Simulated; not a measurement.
# In4Sr2As6Mn2Yb, r2SCAN: a self-consistent calculation at fixed positions

Program: an electronic-structure code (development build), plane waves with its own PAW datasets. The cell is a stack of two films. It was generated, and needn't be a real material.

## Input

Lengths are in Å, energies in eV and positions fractional. Keys for the starting density, mixing and convergence are left out.

```yaml
crystal:
  lattice:
    - [4.250099, -0.008454, 0.004138]
    - [2.117726, 3.679621, 0.020665]
    - [0.024879, 0.129089, 25.668651]
  atoms:
    - { symbol: In, position: [0.827464, 0.570867, 0.654182] }
    - { symbol: In, position: [0.210117, 0.954632, 0.303443] }
    - { symbol: In, position: [0.836023, 0.584948, 0.048146] }
    - { symbol: In, position: [0.160514, 0.947014, 0.417467] }
    - { symbol: Sr, position: [0.520202, 0.22472, 0.530331] }
    - { symbol: Sr, position: [0.512119, 0.245891, 0.179472] }
    - { symbol: As, position: [0.867449, 0.568577, 0.258525] }
    - { symbol: As, position: [0.205879, 0.920826, 0.616252] }
    - { symbol: As, position: [0.819262, 0.589933, 0.460161] }
    - { symbol: As, position: [0.149535, 0.963593, 0.102614] }
    - { symbol: As, position: [0.270205, 0.999659, 0.869487] }
    - { symbol: As, position: [0.562971, 0.34326, 0.738571] }
    - { symbol: Mn, position: [0.299278, 0.933902, 0.971662] }
    - { symbol: Mn, position: [0.678195, 0.354152, 0.908249] }
    - { symbol: Yb, position: [0.972438, 0.678789, 0.806905] }
kpoints:
  mp_grid: { grid: [5, 5, 1], shift: [0.5, 0.0, 0.5] }
magnetization:
  spin_polarized: false
scf:
  occupations: { method: fermi_dirac }
  lower_state_search: standard
hamiltonian:
  pseudopotentials: { kind: paw }
  xc: r2scan
basis:
  ecutwfc: 500
```

## Result

- Free energy: -80361.2527 eV per cell, -5357.4168 eV per atom (its zero depends on the PAW datasets)
- Energy extrapolated to zero smearing: -80361.0031 eV per cell
- Valence electrons: 216
- k-points at the start of the run: 13
- Spin: not polarised

Electrons near each atom are the smooth valence density's integral over a sphere (radii in Å: In 1.40, Sr 1.40, As 1.40, Mn 1.40, Yb 1.40). The spheres may overlap, only waves up to 11 Å⁻¹ are summed, and the values aren't ionic charges.

| Atom | Electrons |
|---|---|
| In 1 | 11.43 |
| In 2 | 11.44 |
| In 3 | 11.35 |
| In 4 | 11.46 |
| Sr 5 | 8.05 |
| Sr 6 | 8.03 |
| As 7 | 14.19 |
| As 8 | 14.22 |
| As 9 | 14.25 |
| As 10 | 14.10 |
| As 11 | 14.22 |
| As 12 | 13.96 |
| Mn 13 | 13.95 |
| Mn 14 | 14.12 |
| Yb 15 | 21.98 |

Long-wave Fourier components of the smooth valence density, as its integral over the cell times exp(-iG·r), in electrons:

| h k l | d, Å | Re | Im |
|---|---|---|---|
| 0 0 1 | 25.668 | 14.3 | 22.5 |
| 0 0 2 | 12.834 | -4.36 | 15.2 |
| 0 0 3 | 8.556 | -9.63 | 2.76 |
| 0 0 4 | 6.417 | -3.39 | -3.81 |
| 0 0 5 | 5.133 | -6.07 | -34.1 |
| 0 0 6 | 4.278 | -18.5 | 37.0 |
| 1 0 0 | 3.688 | 24.1 | -5.17 |
| 0 1 0 | 3.684 | 4.10 | 23.8 |
| 1 1 0 | 3.675 | 3.23 | -41.4 |
| 0 0 7 | 3.667 | 0.42 | -4.55 |
| 1 0 -1 | 3.652 | 2.12 | 0.31 |
| 0 1 1 | 3.651 | 7.93 | -13.8 |
| 1 0 1 | 3.649 | -8.99 | -14.1 |
| 1 1 1 | 3.641 | -10.8 | -0.17 |

This state isn't known to be the ground state.
